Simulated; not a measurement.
# F12Br4, PBE: a self-consistent calculation at fixed positions

Program: an electronic-structure code (development build), plane waves with its own PAW datasets. The cell is strained, with displaced atoms. It was generated, and needn't be a real material.

## Input

Lengths are in Å, energies in eV and positions fractional. Keys for the starting density, mixing and convergence are left out.

```yaml
crystal:
  lattice:
    - [2.694725, 3.698903, 6.410165]
    - [2.652119, -3.638122, -0.016422]
    - [2.565637, 3.545419, -6.273744]
  atoms:
    - { symbol: F, position: [0.030916, 0.889619, 0.079723] }
    - { symbol: F, position: [0.512845, 0.86364, 0.580164] }
    - { symbol: F, position: [0.153115, 0.120907, 0.730011] }
    - { symbol: F, position: [0.691984, 0.113372, 0.208373] }
    - { symbol: F, position: [0.377534, 0.406721, 0.173778] }
    - { symbol: F, position: [0.892424, 0.401897, 0.67595] }
    - { symbol: F, position: [0.080133, 0.524372, 0.373178] }
    - { symbol: F, position: [0.54763, 0.556309, 0.817331] }
    - { symbol: F, position: [0.27269, 0.728296, 0.93776] }
    - { symbol: F, position: [0.784691, 0.794275, 0.47703] }
    - { symbol: F, position: [0.292964, 0.237142, 0.48106] }
    - { symbol: F, position: [0.777743, 0.237599, 0.975561] }
    - { symbol: Br, position: [0.227024, 0.63777, 0.148268] }
    - { symbol: Br, position: [0.716884, 0.662296, 0.647386] }
    - { symbol: Br, position: [0.085024, 0.354783, 0.526998] }
    - { symbol: Br, position: [0.64425, 0.397948, 0.053354] }
kpoints:
  mp_grid: { grid: [3, 4, 3], shift: [0.5, 0.5, 0.5] }
magnetization:
  spin_polarized: false
scf:
  occupations: { method: fermi_dirac }
  lower_state_search: "off"
hamiltonian:
  pseudopotentials: { kind: paw }
  xc: pbe
basis:
  ecutwfc: 420
```

## Result

- Free energy: -20808.9817 eV per cell, -1300.5614 eV per atom (its zero depends on the PAW datasets)
- Energy extrapolated to zero smearing: -20808.9796 eV per cell
- Valence electrons: 112
- k-points at the start of the run: 18
- Spin: not polarised

Electrons near each atom are the smooth valence density's integral over a sphere (radii in Å: F 0.96, Br 1.40). The spheres may overlap, only waves up to 11 Å⁻¹ are summed, and the values aren't ionic charges.

| Atom | Electrons |
|---|---|
| F 1 | 6.60 |
| F 2 | 6.61 |
| F 3 | 6.63 |
| F 4 | 6.64 |
| F 5 | 6.75 |
| F 6 | 6.66 |
| F 7 | 6.97 |
| F 8 | 6.61 |
| F 9 | 6.59 |
| F 10 | 6.72 |
| F 11 | 6.61 |
| F 12 | 6.82 |
| Br 13 | 6.73 |
| Br 14 | 6.67 |
| Br 15 | 7.83 |
| Br 16 | 7.20 |

Long-wave Fourier components of the smooth valence density, as its integral over the cell times exp(-iG·r), in electrons:

| h k l | d, Å | Re | Im |
|---|---|---|---|
| 1 0 0 | 7.170 | 2.18 | -0.37 |
| 0 0 1 | 6.972 | -1.73 | 2.67 |
| 1 0 -1 | 6.340 | -0.39 | 1.52 |
| 0 1 0 | 4.284 | -12.4 | -3.02 |
| 1 0 1 | 4.258 | -9.35 | -0.85 |
| 1 -1 0 | 4.183 | 1.39 | 7.16 |
| 0 1 -1 | 4.148 | 2.55 | 0.61 |
| 2 0 -1 | 3.832 | -5.02 | -5.90 |
| 1 0 -2 | 3.741 | -2.27 | -0.61 |
| 1 -1 1 | 3.629 | -7.93 | -1.67 |
| 2 0 0 | 3.585 | -12.4 | -8.69 |
| 1 1 -1 | 3.553 | 11.0 | 11.4 |
| 1 -1 -1 | 3.546 | -10.5 | -14.3 |
| 0 0 2 | 3.486 | 9.18 | -14.0 |

This state isn't known to be the ground state.
